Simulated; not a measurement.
# Ba2Hg4Ge4, r2SCAN: a self-consistent calculation at fixed positions

Program: an electronic-structure code (development build), plane waves with its own PAW datasets. The cell is a known structure type with other elements put in, at an estimated volume, with no exact symmetry. It was generated, and needn't be a real material.

## Input

Lengths are in Å, energies in eV and positions fractional. Keys for the starting density, mixing and convergence are left out.

```yaml
crystal:
  lattice:
    - [4.71777823, -0.00325112, -0.0016627]
    - [-0.00325112, 4.71763959, 0.00821149]
    - [-0.00388887, 0.01920767, 11.00350573]
  atoms:
    - { symbol: Ba, position: [0.238802, 0.254534, 0.74865] }
    - { symbol: Ba, position: [0.746193, 0.744755, 0.250899] }
    - { symbol: Hg, position: [0.246852, 0.245151, 0.134436] }
    - { symbol: Hg, position: [0.750907, 0.751735, 0.868173] }
    - { symbol: Hg, position: [0.749184, 0.242947, 0.497468] }
    - { symbol: Hg, position: [0.2497, 0.752989, 0.503066] }
    - { symbol: Ge, position: [0.251215, 0.248144, 0.378523] }
    - { symbol: Ge, position: [0.757443, 0.750233, 0.621567] }
    - { symbol: Ge, position: [0.741425, 0.243783, 0.003002] }
    - { symbol: Ge, position: [0.246596, 0.757757, 0.998871] }
kpoints:
  mp_grid: { grid: [4, 4, 2], shift: [0.5, 0.5, 0.5] }
magnetization:
  spin_polarized: false
scf:
  occupations: { method: fermi_dirac }
  lower_state_search: "off"
hamiltonian:
  pseudopotentials: { kind: paw }
  xc: r2scan
basis:
  ecutwfc: 500
```

## Result

- Free energy: -84454.8470 eV per cell, -8445.4847 eV per atom (its zero depends on the PAW datasets)
- Energy extrapolated to zero smearing: -84454.7792 eV per cell
- Valence electrons: 156
- k-points at the start of the run: 16
- Spin: not polarised

Electrons near each atom are the smooth valence density's integral over a sphere (radii in Å: Ba 1.40, Hg 1.40, Ge 1.40). The spheres may overlap, only waves up to 11 Å⁻¹ are summed, and the values aren't ionic charges.

| Atom | Electrons |
|---|---|
| Ba 1 | 7.38 |
| Ba 2 | 7.39 |
| Hg 3 | 18.74 |
| Hg 4 | 18.73 |
| Hg 5 | 18.75 |
| Hg 6 | 18.75 |
| Ge 7 | 13.02 |
| Ge 8 | 13.01 |
| Ge 9 | 12.81 |
| Ge 10 | 12.81 |

Long-wave Fourier components of the smooth valence density, as its integral over the cell times exp(-iG·r), in electrons:

| h k l | d, Å | Re | Im |
|---|---|---|---|
| 0 0 1 | 11.004 | -5.31 | -0.30 |
| 0 0 2 | 5.502 | 42.6 | -0.39 |
| 1 0 0 | 4.718 | 0.73 | -0.01 |
| 0 1 0 | 4.718 | 2.50 | 0.02 |
| 0 1 1 | 4.341 | -28.6 | -0.10 |
| 1 0 -1 | 4.337 | 26.9 | -0.61 |
| 1 0 1 | 4.335 | -27.6 | 1.02 |
| 0 1 -1 | 4.330 | 29.3 | 0.50 |
| 0 0 3 | 3.668 | -16.4 | 0.33 |
| 0 1 2 | 3.587 | -4.73 | 0.29 |
| 1 0 -2 | 3.583 | 7.05 | 1.19 |
| 1 0 2 | 3.580 | -8.29 | -0.34 |
| 0 1 -2 | 3.575 | 8.77 | 0.62 |
| 1 -1 0 | 3.338 | 7.96 | -0.99 |

This state isn't known to be the ground state.
